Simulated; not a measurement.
# K2SnF6, LDA: a self-consistent calculation at fixed positions

Program: an electronic-structure code (development build), plane waves with its own PAW datasets. The cell is a known structure type with other elements put in, at an estimated volume. It was generated, and needn't be a real material.

## Input

Lengths are in Å, energies in eV and positions fractional. Keys for the starting density, mixing and convergence are left out.

```yaml
crystal:
  lattice:
    - [2.829412, 4.900682, 0.0]
    - [-2.829412, 4.900682, 0.0]
    - [0.0, 0.0, 4.682123]
  atoms:
    - { symbol: K, position: [0.3333, 0.3334, 0.7] }
    - { symbol: K, position: [0.6667, 0.6666, 0.3] }
    - { symbol: Sn, position: [0.0, 0.0, 0.0] }
    - { symbol: F, position: [0.148, 0.704, 0.22] }
    - { symbol: F, position: [0.148, 0.148, 0.22] }
    - { symbol: F, position: [0.704, 0.148, 0.22] }
    - { symbol: F, position: [0.852, 0.296, 0.78] }
    - { symbol: F, position: [0.296, 0.852, 0.78] }
    - { symbol: F, position: [0.852, 0.852, 0.78] }
kpoints:
  mp_grid: { grid: [4, 4, 4], shift: [0.0, 0.0, 0.0] }
magnetization:
  spin_polarized: false
scf:
  occupations: { method: tetrahedron }
  lower_state_search: "off"
hamiltonian:
  pseudopotentials: { kind: paw }
  xc: lda
basis:
  ecutwfc: 420
```

## Result

- Free energy: -13639.3396 eV per cell, -1515.4822 eV per atom (its zero depends on the PAW datasets)
- Valence electrons: 74
- k-points at the start of the run: 24
- Spin: not polarised

Electrons near each atom are the smooth valence density's integral over a sphere (radii in Å: K 1.40, Sn 1.40, F 0.96). The spheres may overlap, only waves up to 11 Å⁻¹ are summed, and the values aren't ionic charges.

| Atom | Electrons |
|---|---|
| K 1 | 7.80 |
| K 2 | 7.80 |
| Sn 3 | 15.46 |
| F 4 | 6.83 |
| F 5 | 6.83 |
| F 6 | 6.83 |
| F 7 | 6.83 |
| F 8 | 6.83 |
| F 9 | 6.83 |

Long-wave Fourier components of the smooth valence density, as its integral over the cell times exp(-iG·r), in electrons:

| h k l | d, Å | Re | Im |
|---|---|---|---|
| 0 1 0 | 4.901 | 15.7 | 0.00 |
| 1 0 0 | 4.901 | 15.7 | 0.00 |
| 1 1 0 | 4.901 | 15.7 | 0.00 |
| 0 0 1 | 4.682 | 13.6 | 0.00 |
| 0 1 1 | 3.385 | 14.3 | 0.00 |
| 0 1 -1 | 3.385 | 10.7 | 0.00 |
| 1 0 1 | 3.385 | 14.3 | 0.00 |
| 1 0 -1 | 3.385 | 10.7 | 0.00 |
| 1 1 1 | 3.385 | 10.7 | 0.00 |
| 1 1 -1 | 3.385 | 14.3 | 0.00 |
| 1 2 0 | 2.829 | 7.87 | 0.00 |
| 1 -1 0 | 2.829 | 7.87 | 0.00 |
| 2 1 0 | 2.829 | 7.87 | 0.00 |
| 0 2 0 | 2.450 | -10.9 | 0.00 |

This state isn't known to be the ground state.
